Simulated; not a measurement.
# Sm4As4Te4, a composed functional: a self-consistent calculation at fixed positions

Program: an electronic-structure code (development build), plane waves with its own PAW datasets. The cell matches entry 4321151 of the Crystallography Open Database, at 1.012 times its volume per atom.

## Input

Lengths are in Å, energies in eV and positions fractional. Keys for the starting density, mixing and convergence are left out.

```yaml
crystal:
  lattice:
    - [7.648875, 0.0, 0.0]
    - [0.0, 4.098644, 0.0]
    - [0.0, 0.0, 10.031493]
  atoms:
    - { symbol: Sm, position: [0.22726, 0.25, 0.34182] }
    - { symbol: Sm, position: [0.27274, 0.75, 0.84182] }
    - { symbol: Sm, position: [0.72726, 0.25, 0.15818] }
    - { symbol: Sm, position: [0.77274, 0.75, 0.65818] }
    - { symbol: As, position: [0.09371, 0.25, 0.03897] }
    - { symbol: As, position: [0.40629, 0.75, 0.53897] }
    - { symbol: As, position: [0.59371, 0.25, 0.46103] }
    - { symbol: As, position: [0.90629, 0.75, 0.96103] }
    - { symbol: Te, position: [0.08757, 0.25, 0.6491] }
    - { symbol: Te, position: [0.41243, 0.75, 0.1491] }
    - { symbol: Te, position: [0.58757, 0.25, 0.8509] }
    - { symbol: Te, position: [0.91243, 0.75, 0.3509] }
kpoints:
  mp_grid: { grid: [3, 5, 2], shift: [0.5, 0.5, 0.0] }
magnetization:
  spin_polarized: false
scf:
  occupations: { method: cold, width: 0.0173 }
  lower_state_search: "off"
hamiltonian:
  pseudopotentials: { kind: paw }
  xc: { exchange: b88, correlation: lyp }
basis:
  ecutwfc: 420
```

## Result

- Free energy: -80511.0063 eV per cell, -6709.2505 eV per atom (its zero depends on the PAW datasets)
- Energy extrapolated to zero smearing: -80511.0065 eV per cell
- Valence electrons: 188
- k-points at the start of the run: 12
- Spin: not polarised

Electrons near each atom are the smooth valence density's integral over a sphere (radii in Å: Sm 1.40, As 1.40, Te 1.40). The spheres may overlap, only waves up to 11 Å⁻¹ are summed, and the values aren't ionic charges.

| Atom | Electrons |
|---|---|
| Sm 1 | 13.70 |
| Sm 2 | 13.70 |
| Sm 3 | 13.70 |
| Sm 4 | 13.70 |
| As 5 | 14.03 |
| As 6 | 14.03 |
| As 7 | 14.03 |
| As 8 | 14.03 |
| Te 9 | 14.25 |
| Te 10 | 14.25 |
| Te 11 | 14.25 |
| Te 12 | 14.25 |

Long-wave Fourier components of the smooth valence density, as its integral over the cell times exp(-iG·r), in electrons:

| h k l | d, Å | Re | Im |
|---|---|---|---|
| 1 0 1 | 6.082 | 11.2 | 0.00 |
| 1 0 -1 | 6.082 | 11.2 | 0.00 |
| 0 0 2 | 5.016 | 9.51 | 0.00 |
| 1 0 2 | 4.194 | 4.31 | 0.00 |
| 1 0 -2 | 4.194 | -4.31 | 0.00 |
| 2 0 0 | 3.824 | -2.32 | 0.00 |
| 0 1 1 | 3.794 | -10.1 | 0.00 |
| 0 1 -1 | 3.794 | 10.1 | 0.00 |
| 2 0 1 | 3.574 | 11.7 | 0.00 |
| 2 0 -1 | 3.574 | -11.7 | 0.00 |
| 1 1 1 | 3.399 | 10.3 | 0.00 |
| 1 1 -1 | 3.399 | 10.3 | 0.00 |
| 1 -1 1 | 3.399 | -10.3 | 0.00 |
| 1 -1 -1 | 3.399 | -10.3 | 0.00 |

A later search on this cell and these settings reached a state 28 meV per atom lower, so the state above isn't the ground state.
